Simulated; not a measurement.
# O6Ca2Pt2, PBE: a self-consistent calculation at fixed positions

Program: an electronic-structure code (development build), plane waves with its own PAW datasets. The cell is a slab in vacuum. It was generated, and needn't be a real material.

## Input

Lengths are in Å, energies in eV and positions fractional. Keys for the starting density, mixing and convergence are left out.

```yaml
crystal:
  lattice:
    - [3.108615, 0.0, 0.0]
    - [-0.228508, -7.26298, 0.0]
    - [0.0, 0.0, 18.22261925]
  atoms:
    - { symbol: O, position: [0.207465, 0.745864, 0.51586578] }
    - { symbol: O, position: [0.208471, 0.234805, 0.42028686] }
    - { symbol: Ca, position: [0.701552, 0.734419, 0.60128589] }
    - { symbol: Ca, position: [0.184221, 0.235262, 0.59886735] }
    - { symbol: O, position: [0.717503, 0.964391, 0.39871411] }
    - { symbol: O, position: [0.696721, 0.443291, 0.54001197] }
    - { symbol: O, position: [0.711439, 0.031187, 0.53919692] }
    - { symbol: O, position: [0.711353, 0.544966, 0.40311309] }
    - { symbol: Pt, position: [0.175435, 0.993037, 0.46692921] }
    - { symbol: Pt, position: [0.188777, 0.500754, 0.47156419] }
kpoints:
  mp_grid: { grid: [6, 3, 1], shift: [0.5, 0.0, 0.0] }
magnetization:
  spin_polarized: false
scf:
  occupations: { method: fermi_dirac }
hamiltonian:
  pseudopotentials: { kind: paw }
  xc: pbe
basis:
  ecutwfc: 420
```

## Result

- Free energy: -32076.8809 eV per cell, -3207.6881 eV per atom (its zero depends on the PAW datasets)
- Energy extrapolated to zero smearing: -32076.7622 eV per cell
- Valence electrons: 92
- k-points at the start of the run: 9
- Spin: not polarised

Electrons near each atom are the smooth valence density's integral over a sphere (radii in Å: O 0.95, Ca 1.40, Pt 1.40). The spheres may overlap, only waves up to 11 Å⁻¹ are summed, and the values aren't ionic charges.

| Atom | Electrons |
|---|---|
| O 1 | 5.79 |
| O 2 | 5.49 |
| Ca 3 | 8.70 |
| Ca 4 | 8.54 |
| O 5 | 5.53 |
| O 6 | 5.72 |
| O 7 | 5.72 |
| O 8 | 5.50 |
| Pt 9 | 17.57 |
| Pt 10 | 17.42 |

Long-wave Fourier components of the smooth valence density, as its integral over the cell times exp(-iG·r), in electrons:

| h k l | d, Å | Re | Im |
|---|---|---|---|
| 0 0 1 | 18.223 | -82.9 | -1.83 |
| 0 0 2 | 9.111 | 59.6 | 4.74 |
| 0 1 0 | 7.263 | 0.66 | 0.52 |
| 0 1 1 | 6.747 | -1.24 | -1.56 |
| 0 1 -1 | 6.747 | 0.42 | 0.22 |
| 0 0 3 | 6.074 | -31.7 | -8.14 |
| 0 1 2 | 5.679 | 1.28 | 2.59 |
| 0 1 -2 | 5.679 | -1.72 | -0.26 |
| 0 1 3 | 4.660 | -0.93 | -3.53 |
| 0 1 -3 | 4.660 | 2.81 | -0.67 |
| 0 0 4 | 4.556 | 8.35 | 10.6 |
| 0 1 4 | 3.859 | 0.39 | 4.44 |
| 0 1 -4 | 3.859 | -3.35 | 2.42 |
| 0 0 5 | 3.644 | 5.05 | -11.3 |

This state isn't known to be the ground state.
